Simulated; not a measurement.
# O6Ba2Nb2, r2SCAN: a self-consistent calculation at fixed positions

Program: an electronic-structure code (development build), plane waves with its own PAW datasets. The cell is a known structure type with other elements put in, at an estimated volume. It was generated, and needn't be a real material.

## Input

Lengths are in Å, energies in eV and positions fractional. Keys for the starting density, mixing and convergence are left out.

```yaml
crystal:
  lattice:
    - [-2.876836, 2.863891, 4.03972]
    - [2.876836, -2.863891, 4.03972]
    - [2.876836, 2.863891, -4.03972]
  atoms:
    - { symbol: O, position: [0.2218, 0.2218, 0.5] }
    - { symbol: O, position: [0.2782, 0.7782, 0.0] }
    - { symbol: O, position: [0.7782, 0.7782, 0.5] }
    - { symbol: O, position: [0.7218, 0.2218, 0.0] }
    - { symbol: Ba, position: [0.25, 0.7515, 0.5015] }
    - { symbol: Ba, position: [0.75, 0.2485, 0.4985] }
    - { symbol: Nb, position: [0.0, 0.0, 0.0] }
    - { symbol: Nb, position: [0.5, 0.5, 0.0] }
    - { symbol: O, position: [0.25, 0.3025, 0.0525] }
    - { symbol: O, position: [0.75, 0.6975, 0.9475] }
kpoints:
  mp_grid: { grid: [4, 4, 5], shift: [0.0, 0.0, 0.0] }
magnetization:
  spin_polarized: false
scf:
  occupations: { method: fermi_dirac, width: 0.1445 }
  lower_state_search: "off"
hamiltonian:
  pseudopotentials: { kind: paw }
  xc: r2scan
basis:
  ecutwfc: 500
```

## Result

- Free energy: -24482.8304 eV per cell, -2448.2830 eV per atom (its zero depends on the PAW datasets)
- Energy extrapolated to zero smearing: -24482.7413 eV per cell
- Valence electrons: 82
- k-points at the start of the run: 42
- Spin: not polarised

Electrons near each atom are the smooth valence density's integral over a sphere (radii in Å: O 0.95, Ba 1.40, Nb 1.40). The spheres may overlap, only waves up to 11 Å⁻¹ are summed, and the values aren't ionic charges.

| Atom | Electrons |
|---|---|
| O 1 | 5.79 |
| O 2 | 5.79 |
| O 3 | 5.79 |
| O 4 | 5.79 |
| Ba 5 | 7.46 |
| Ba 6 | 7.46 |
| Nb 7 | 11.85 |
| Nb 8 | 11.85 |
| O 9 | 5.79 |
| O 10 | 5.79 |

Long-wave Fourier components of the smooth valence density, as the integral over the cell of the density times exp(-iG·r), in electrons:

| h k l | d, Å | Re | Im |
|---|---|---|---|
| 0 1 0 | 4.687 | 0.43 | 0.00 |
| 1 0 -1 | 4.687 | -0.43 | 0.00 |
| 0 0 1 | 4.059 | 16.6 | 0.00 |
| 1 -1 0 | 4.059 | 16.6 | 0.00 |
| 1 1 -1 | 4.040 | 15.8 | 0.00 |
| 1 -1 -1 | 2.877 | 8.39 | 0.00 |
| 1 -1 1 | 2.864 | 10.2 | 0.00 |
| 0 2 -1 | 2.863 | 10.6 | 0.00 |
| 1 1 0 | 2.863 | 10.6 | 0.00 |
| 1 1 -2 | 2.863 | 10.6 | 0.00 |
| 2 0 -1 | 2.863 | 10.6 | 0.00 |
| 0 1 1 | 2.450 | -4.83 | 0.00 |
| 1 0 -2 | 2.450 | 4.83 | 0.00 |
| 1 -2 0 | 2.450 | -4.83 | 0.00 |

This state isn't known to be the ground state.
